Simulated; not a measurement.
# NbO3K, PBE: a self-consistent calculation at fixed positions

Program: an electronic-structure code (development build), plane waves with its own PAW datasets. The cell is strained, with displaced atoms. It was generated, and needn't be a real material.

## Input

Lengths are in Å, energies in eV and positions fractional. Keys for the starting density, mixing and convergence are left out.

```yaml
crystal:
  lattice:
    - [3.905513, 0.011548, -0.030521]
    - [0.011548, 3.97271, -0.040905]
    - [-0.031033, -0.041591, 3.927449]
  atoms:
    - { symbol: Nb, position: [0.46167, 0.471647, 0.520616] }
    - { symbol: O, position: [0.497924, 0.472096, 0.025368] }
    - { symbol: K, position: [0.04347, 0.010789, 0.953642] }
    - { symbol: O, position: [0.551645, 0.030066, 0.558831] }
    - { symbol: O, position: [0.97337, 0.432041, 0.480589] }
kpoints:
  mp_grid: { grid: [5, 5, 5], shift: [0.0, 0.5, 0.5] }
magnetization:
  spin_polarized: false
scf:
  occupations: { method: fermi_dirac }
  lower_state_search: "off"
hamiltonian:
  pseudopotentials: { kind: paw }
  xc: pbe
basis:
  ecutwfc: 420
```

## Result

- Free energy: -7796.0970 eV per cell, -1559.2194 eV per atom (its zero depends on the PAW datasets)
- Energy extrapolated to zero smearing: -7796.0970 eV per cell
- Valence electrons: 40
- k-points at the start of the run: 63
- Spin: not polarised

Electrons near each atom are the smooth valence density's integral over a sphere (radii in Å: Nb 1.40, O 0.95, K 1.40). The spheres may overlap, only waves up to 11 Å⁻¹ are summed, and the values aren't ionic charges.

| Atom | Electrons |
|---|---|
| Nb 1 | 12.37 |
| O 2 | 5.79 |
| K 3 | 8.03 |
| O 4 | 5.82 |
| O 5 | 5.80 |

Long-wave Fourier components of the smooth valence density, as the integral over the cell of the density times exp(-iG·r), in electrons:

| h k l | d, Å | Re | Im |
|---|---|---|---|
| 0 1 0 | 3.972 | -6.82 | -6.00 |
| 0 0 1 | 3.926 | -7.16 | 3.28 |
| 1 0 0 | 3.905 | -7.08 | -1.26 |
| 0 1 -1 | 2.822 | 6.13 | -0.66 |
| 1 1 0 | 2.792 | 6.92 | 1.49 |
| 1 0 -1 | 2.791 | 5.43 | -1.03 |
| 1 -1 0 | 2.777 | 6.52 | 0.39 |
| 0 1 1 | 2.764 | 6.37 | 5.82 |
| 1 0 1 | 2.748 | 5.59 | -2.54 |
| 1 1 -1 | 2.304 | 9.22 | -2.36 |
| 1 -1 1 | 2.271 | 9.06 | -2.70 |
| 1 -1 -1 | 2.264 | 8.95 | -3.10 |
| 1 1 1 | 2.248 | 7.67 | -1.85 |
| 0 2 0 | 1.986 | 14.0 | 3.07 |

This state isn't known to be the ground state.
